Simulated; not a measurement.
# P2Ag2K4, a composed functional: a self-consistent calculation at fixed positions

Program: an electronic-structure code (development build), plane waves with its own PAW datasets. The cell is strained, with displaced atoms. It was generated, and needn't be a real material.

## Input

Lengths are in Å, energies in eV and positions fractional. Keys for the starting density, mixing and convergence are left out.

```yaml
crystal:
  lattice:
    - [5.024506, 3.902375, 0.055548]
    - [5.040966, -3.923369, -0.083277]
    - [0.016853, -0.10761, -6.036196]
  atoms:
    - { symbol: P, position: [0.260768, 0.76521, 0.734166] }
    - { symbol: P, position: [0.745019, 0.261702, 0.237624] }
    - { symbol: Ag, position: [0.493861, 0.502167, 0.996652] }
    - { symbol: Ag, position: [0.503626, 0.475619, 0.538219] }
    - { symbol: K, position: [0.713327, 0.971994, 0.73277] }
    - { symbol: K, position: [0.320954, 0.014579, 0.244121] }
    - { symbol: K, position: [0.944273, 0.706096, 0.24347] }
    - { symbol: K, position: [0.021658, 0.301378, 0.736582] }
kpoints:
  mp_grid: { grid: [2, 2, 2], shift: [0, 0, 0] }
magnetization:
  spin_polarized: false
scf:
  occupations: { method: fermi_dirac }
hamiltonian:
  pseudopotentials: { kind: paw }
  xc:
    exchange: pbe
    correlation: pbe
    exx: [{ coeff: 0.187, omega: 1.035 }, { coeff: 0.121 }]
basis:
  ecutwfc: 420
```

## Result

The hybrid ran on the mesh above. Its free energy and density were then corrected to a 3×3×3 mesh, by adding the change that a PBE run showed between the two meshes.

- Free energy: -22853.7877 eV per cell, -2856.7235 eV per atom (its zero depends on the PAW datasets)
- Valence electrons: 84
- k-points at the start of the run: 8
- Spin: not polarised

Electrons near each atom are the smooth valence density's integral over a sphere (radii in Å: P 1.39, Ag 1.40, K 1.40). The spheres may overlap, only waves up to 11 Å⁻¹ are summed, and the values aren't ionic charges.

| Atom | Electrons |
|---|---|
| P 1 | 4.42 |
| P 2 | 4.42 |
| Ag 3 | 18.19 |
| Ag 4 | 18.12 |
| K 5 | 7.84 |
| K 6 | 7.83 |
| K 7 | 7.83 |
| K 8 | 7.83 |

Long-wave Fourier components of the smooth valence density, as the integral over the cell of the density times exp(-iG·r), in electrons:

| h k l | d, Å | Re | Im |
|---|---|---|---|
| 0 1 0 | 6.188 | -23.5 | -1.67 |
| 1 0 0 | 6.164 | -25.1 | 1.82 |
| 0 0 1 | 6.033 | -0.47 | 4.33 |
| 1 1 0 | 5.033 | 26.4 | 1.58 |
| 0 1 1 | 4.389 | 3.62 | -1.25 |
| 1 0 -1 | 4.366 | 1.88 | 1.41 |
| 1 0 1 | 4.260 | -3.24 | -3.57 |
| 0 1 -1 | 4.254 | -5.69 | 6.33 |
| 1 -1 0 | 3.911 | 20.2 | -1.97 |
| 1 1 1 | 3.875 | 0.13 | 3.74 |
| 1 1 -1 | 3.854 | 1.22 | -6.90 |
| 1 -1 -1 | 3.336 | 21.7 | -2.11 |
| 1 -1 1 | 3.230 | -19.8 | 5.07 |
| 0 2 0 | 3.094 | 22.9 | 5.45 |

This state isn't known to be the ground state.
